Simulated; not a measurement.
# Au3Eu3In3, PBE: a self-consistent calculation at fixed positions

Program: an electronic-structure code (development build), plane waves with its own PAW datasets. The cell is a known structure type with other elements put in, at an estimated volume. It was generated, and needn't be a real material.

## Input

Lengths are in Å, energies in eV and positions fractional. Keys for the starting density, mixing and convergence are left out.

```yaml
crystal:
  lattice:
    - [3.99182033, 6.91403435, 0.0]
    - [-3.99182033, 6.91403435, 0.0]
    - [0.0, 0.0, 4.05566029]
  atoms:
    - { symbol: Au, position: [0.3333, 0.3334, 0.0] }
    - { symbol: Au, position: [0.6667, 0.6666, 0.0] }
    - { symbol: Eu, position: [0.585, 0.415, 0.5] }
    - { symbol: Eu, position: [0.415, 0.0, 0.5] }
    - { symbol: Eu, position: [0.0, 0.585, 0.5] }
    - { symbol: Au, position: [0.0, 0.0, 0.5] }
    - { symbol: In, position: [0.245, 0.755, 0.0] }
    - { symbol: In, position: [0.755, 0.0, 0.0] }
    - { symbol: In, position: [0.0, 0.245, 0.0] }
kpoints:
  mp_grid: { grid: [3, 3, 5], shift: [0.0, 0.0, 0.0] }
magnetization:
  spin_polarized: true
scf:
  occupations: { method: fermi_dirac }
hamiltonian:
  pseudopotentials: { kind: paw }
  xc: pbe
basis:
  ecutwfc: 420
```

## Result

- Free energy: -82547.4349 eV per cell, -9171.9372 eV per atom (its zero depends on the PAW datasets)
- Energy extrapolated to zero smearing: -82547.2587 eV per cell
- Valence electrons: 147
- k-points at the start of the run: 12
- Spin: collinear
- Total spin moment of the cell: about 20.9 μB

Electrons near each atom are the smooth valence density's integral over a sphere (radii in Å: Au 1.40, Eu 1.40, In 1.40). The spheres may overlap, only waves up to 11 Å⁻¹ are summed, and the values aren't ionic charges. The spin moments are the program's own, from other spheres that don't overlap.

| Atom | Electrons | Spin moment, μB |
|---|---|---|
| Au 1 | 17.87 | 0.01 |
| Au 2 | 17.87 | 0.01 |
| Eu 3 | 14.79 | 6.72 |
| Eu 4 | 14.79 | 6.72 |
| Eu 5 | 14.79 | 6.72 |
| Au 6 | 17.95 | 0.00 |
| In 7 | 11.49 | -0.01 |
| In 8 | 11.49 | -0.01 |
| In 9 | 11.49 | -0.01 |

Long-wave Fourier components of the smooth valence density, as the integral over the cell of the density times exp(-iG·r), in electrons:

| h k l | d, Å | Re | Im |
|---|---|---|---|
| 0 1 0 | 6.914 | 1.48 | 0.00 |
| 1 1 0 | 6.914 | 1.50 | 0.00 |
| 1 0 0 | 6.914 | 1.50 | 0.00 |
| 0 0 1 | 4.056 | 6.59 | 0.00 |
| 1 2 0 | 3.992 | 19.5 | -4.56 |
| 1 -1 0 | 3.992 | 19.5 | -4.56 |
| 2 1 0 | 3.992 | 19.5 | 4.56 |
| 0 1 1 | 3.498 | -9.53 | 0.00 |
| 0 1 -1 | 3.498 | -9.53 | 0.00 |
| 1 0 1 | 3.498 | -9.51 | 0.00 |
| 1 0 -1 | 3.498 | -9.51 | 0.00 |
| 1 1 1 | 3.498 | -9.51 | 0.00 |
| 1 1 -1 | 3.498 | -9.51 | 0.00 |
| 0 2 0 | 3.457 | 12.8 | 0.00 |

This state isn't known to be the ground state.
